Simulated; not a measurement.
# Hg6, PBE: a self-consistent calculation at fixed positions

Program: an electronic-structure code (development build), plane waves with its own PAW datasets. The cell is strained, with displaced atoms. It was generated, and needn't be a real material.

## Input

Lengths are in Å, energies in eV and positions fractional. Keys for the starting density, mixing and convergence are left out.

```yaml
crystal:
  lattice:
    - [4.418212, 0.05956, 0.030982]
    - [-2.157525, 3.858305, 0.050704]
    - [0.052819, 0.130311, 7.877544]
  atoms:
    - { symbol: Hg, position: [0.956961, 0.965403, 0.237897] }
    - { symbol: Hg, position: [0.005209, 0.974368, 0.751573] }
    - { symbol: Hg, position: [0.643033, 0.343063, 0.001905] }
    - { symbol: Hg, position: [0.373566, 0.712373, 0.246933] }
    - { symbol: Hg, position: [0.338707, 0.686054, 0.764334] }
    - { symbol: Hg, position: [0.707757, 0.310652, 0.500632] }
kpoints:
  mp_grid: { grid: [5, 5, 3], shift: [0.5, 0.0, 0.5] }
magnetization:
  spin_polarized: false
scf:
  occupations: { method: fermi_dirac }
  lower_state_search: "off"
hamiltonian:
  pseudopotentials: { kind: paw }
  xc: pbe
basis:
  ecutwfc: 420
```

## Result

- Free energy: -82876.8236 eV per cell, -13812.8039 eV per atom (its zero depends on the PAW datasets)
- Energy extrapolated to zero smearing: -82876.7989 eV per cell
- Valence electrons: 120
- k-points at the start of the run: 38
- Spin: not polarised

Electrons near each atom are the smooth valence density's integral over a sphere (radii in Å: Hg 1.40). The spheres may overlap, only waves up to 11 Å⁻¹ are summed, and the values aren't ionic charges.

| Atom | Electrons |
|---|---|
| Hg 1 | 18.96 |
| Hg 2 | 18.87 |
| Hg 3 | 18.57 |
| Hg 4 | 18.96 |
| Hg 5 | 18.87 |
| Hg 6 | 18.54 |

Long-wave Fourier components of the smooth valence density, as its integral over the cell times exp(-iG·r), in electrons:

| h k l | d, Å | Re | Im |
|---|---|---|---|
| 0 0 1 | 7.874 | 3.60 | -0.16 |
| 0 0 2 | 3.937 | -29.5 | -0.34 |
| 0 1 0 | 3.885 | 6.14 | 7.49 |
| 1 0 0 | 3.884 | -2.29 | 6.31 |
| 1 -1 0 | 3.797 | -3.43 | -0.44 |
| 0 1 1 | 3.531 | -0.45 | 1.09 |
| 1 0 1 | 3.523 | 1.38 | -0.48 |
| 1 0 -1 | 3.445 | -10.7 | -6.54 |
| 0 1 -1 | 3.439 | -3.31 | 4.85 |
| 1 -1 -1 | 3.427 | 3.37 | -2.76 |
| 1 -1 1 | 3.413 | 10.8 | -4.32 |
| 0 1 2 | 2.813 | -28.1 | -49.4 |
| 1 0 2 | 2.805 | -16.8 | 34.0 |
| 1 -1 -2 | 2.740 | -21.3 | -33.0 |

This state isn't known to be the ground state.
